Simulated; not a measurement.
# Fe2GdPd2, r2SCAN: a self-consistent calculation at fixed positions

Program: an electronic-structure code (development build), plane waves with its own PAW datasets. The cell is a known structure type with other elements put in, at an estimated volume. It was generated, and needn't be a real material.

## Input

Lengths are in Å, energies in eV and positions fractional. Keys for the starting density, mixing and convergence are left out.

```yaml
crystal:
  lattice:
    - [0.0, 3.90769224, 0.0]
    - [3.90769224, 0.0, 0.0]
    - [1.95384663, 1.95384663, -5.18643198]
  atoms:
    - { symbol: Fe, position: [0.75, 0.25, 0.5] }
    - { symbol: Fe, position: [0.25, 0.75, 0.5] }
    - { symbol: Gd, position: [0.0, 0.0, 0.0] }
    - { symbol: Pd, position: [0.375, 0.375, 0.25] }
    - { symbol: Pd, position: [0.625, 0.625, 0.75] }
kpoints:
  mp_grid: { grid: [5, 5, 4], shift: [0.0, 0.0, 0.5] }
magnetization:
  spin_polarized: false
scf:
  occupations: { method: fermi_dirac }
  lower_state_search: standard
hamiltonian:
  pseudopotentials: { kind: paw }
  xc: r2scan
basis:
  ecutwfc: 500
```

## Result

- Free energy: -32278.8074 eV per cell, -6455.7615 eV per atom (its zero depends on the PAW datasets)
- Energy extrapolated to zero smearing: -32278.6101 eV per cell
- Valence electrons: 86
- k-points at the start of the run: 30
- Spin: not polarised

Electrons near each atom are the smooth valence density's integral over a sphere (radii in Å: Fe 1.40, Gd 1.40, Pd 1.40). The spheres may overlap, only waves up to 11 Å⁻¹ are summed, and the values aren't ionic charges.

| Atom | Electrons |
|---|---|
| Fe 1 | 16.11 |
| Fe 2 | 16.11 |
| Gd 3 | 15.86 |
| Pd 4 | 17.77 |
| Pd 5 | 17.77 |

Long-wave Fourier components of the smooth valence density, as its integral over the cell times exp(-iG·r), in electrons:

| h k l | d, Å | Re | Im |
|---|---|---|---|
| 0 0 1 | 5.186 | -13.7 | 0.00 |
| 0 1 0 | 3.657 | -6.61 | 0.00 |
| 0 1 1 | 3.657 | -6.61 | 0.00 |
| 1 0 0 | 3.657 | -6.61 | 0.00 |
| 1 0 1 | 3.657 | -6.61 | 0.00 |
| 1 1 1 | 2.763 | 9.64 | 0.00 |
| 1 -1 0 | 2.763 | 9.64 | 0.00 |
| 0 0 2 | 2.593 | 9.57 | 0.00 |
| 0 1 2 | 2.590 | 23.6 | 0.00 |
| 0 1 -1 | 2.590 | 23.6 | 0.00 |
| 1 0 2 | 2.590 | 23.6 | 0.00 |
| 1 0 -1 | 2.590 | 23.6 | 0.00 |
| 1 1 0 | 2.439 | 28.5 | 0.00 |
| 1 1 2 | 2.439 | 28.5 | 0.00 |

This state isn't known to be the ground state.
